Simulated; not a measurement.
# Tl4Zr2S6, PBE: a self-consistent calculation at fixed positions

Program: an electronic-structure code (development build), plane waves with its own PAW datasets. The cell is a slab in vacuum. It was generated, and needn't be a real material.

## Input

Lengths are in Å, energies in eV and positions fractional. Keys for the starting density, mixing and convergence are left out.

```yaml
crystal:
  lattice:
    - [12.0629, 0.0, 0.0]
    - [-0.025765, 3.771403, 0.0]
    - [0.0, 0.0, 15.35795]
  atoms:
    - { symbol: Tl, position: [0.396883, 0.249499, 0.311396] }
    - { symbol: Tl, position: [0.151736, 0.790374, 0.232126] }
    - { symbol: Tl, position: [0.876039, 0.286738, 0.17037] }
    - { symbol: Tl, position: [0.684889, 0.790303, 0.385784] }
    - { symbol: Zr, position: [0.320304, 0.264976, 0.025678] }
    - { symbol: Zr, position: [0.580658, 0.775794, 0.087002] }
    - { symbol: S, position: [0.117268, 0.243468, 0.078493] }
    - { symbol: S, position: [0.785811, 0.770696, 0.022296] }
    - { symbol: S, position: [0.636186, 0.264668, 0.185339] }
    - { symbol: S, position: [0.927696, 0.755501, 0.364826] }
    - { symbol: S, position: [0.188212, 0.290248, 0.416981] }
    - { symbol: S, position: [0.360498, 0.756942, 0.131875] }
kpoints:
  mp_grid: { grid: [2, 5, 1], shift: [0.5, 0.5, 0.0] }
magnetization:
  spin_polarized: false
scf:
  occupations: { method: fermi_dirac }
  lower_state_search: "off"
hamiltonian:
  pseudopotentials: { kind: paw }
  xc: pbe
basis:
  ecutwfc: 420
```

## Result

- Free energy: -59557.0612 eV per cell, -4963.0884 eV per atom (its zero depends on the PAW datasets)
- Energy extrapolated to zero smearing: -59556.8445 eV per cell
- Valence electrons: 112
- k-points at the start of the run: 5
- Spin: not polarised

Electrons near each atom are the smooth valence density's integral over a sphere (radii in Å: Tl 1.40, Zr 1.40, S 1.32). The spheres may overlap, only waves up to 11 Å⁻¹ are summed, and the values aren't ionic charges.

| Atom | Electrons |
|---|---|
| Tl 1 | 11.13 |
| Tl 2 | 11.15 |
| Tl 3 | 11.14 |
| Tl 4 | 11.12 |
| Zr 5 | 9.90 |
| Zr 6 | 9.88 |
| S 7 | 5.13 |
| S 8 | 5.06 |
| S 9 | 5.35 |
| S 10 | 4.89 |
| S 11 | 4.87 |
| S 12 | 5.38 |

Long-wave Fourier components of the smooth valence density, as the integral over the cell of the density times exp(-iG·r), in electrons:

| h k l | d, Å | Re | Im |
|---|---|---|---|
| 0 0 1 | 15.358 | 22.7 | -71.9 |
| 1 0 0 | 12.063 | -7.77 | -3.32 |
| 1 0 1 | 9.486 | -6.62 | -1.48 |
| 1 0 -1 | 9.486 | -3.09 | -6.18 |
| 0 0 2 | 7.679 | -3.44 | -10.7 |
| 1 0 2 | 6.478 | -6.82 | 1.35 |
| 1 0 -2 | 6.478 | -6.06 | 3.24 |
| 2 0 0 | 6.031 | -14.8 | 0.01 |
| 2 0 1 | 5.614 | -2.32 | 10.7 |
| 2 0 -1 | 5.614 | -0.40 | 0.74 |
| 0 0 3 | 5.119 | 9.18 | -22.2 |
| 2 0 2 | 4.743 | -8.24 | -5.20 |
| 2 0 -2 | 4.743 | -7.38 | 3.40 |
| 1 0 3 | 4.713 | -1.53 | 1.44 |

This state isn't known to be the ground state.
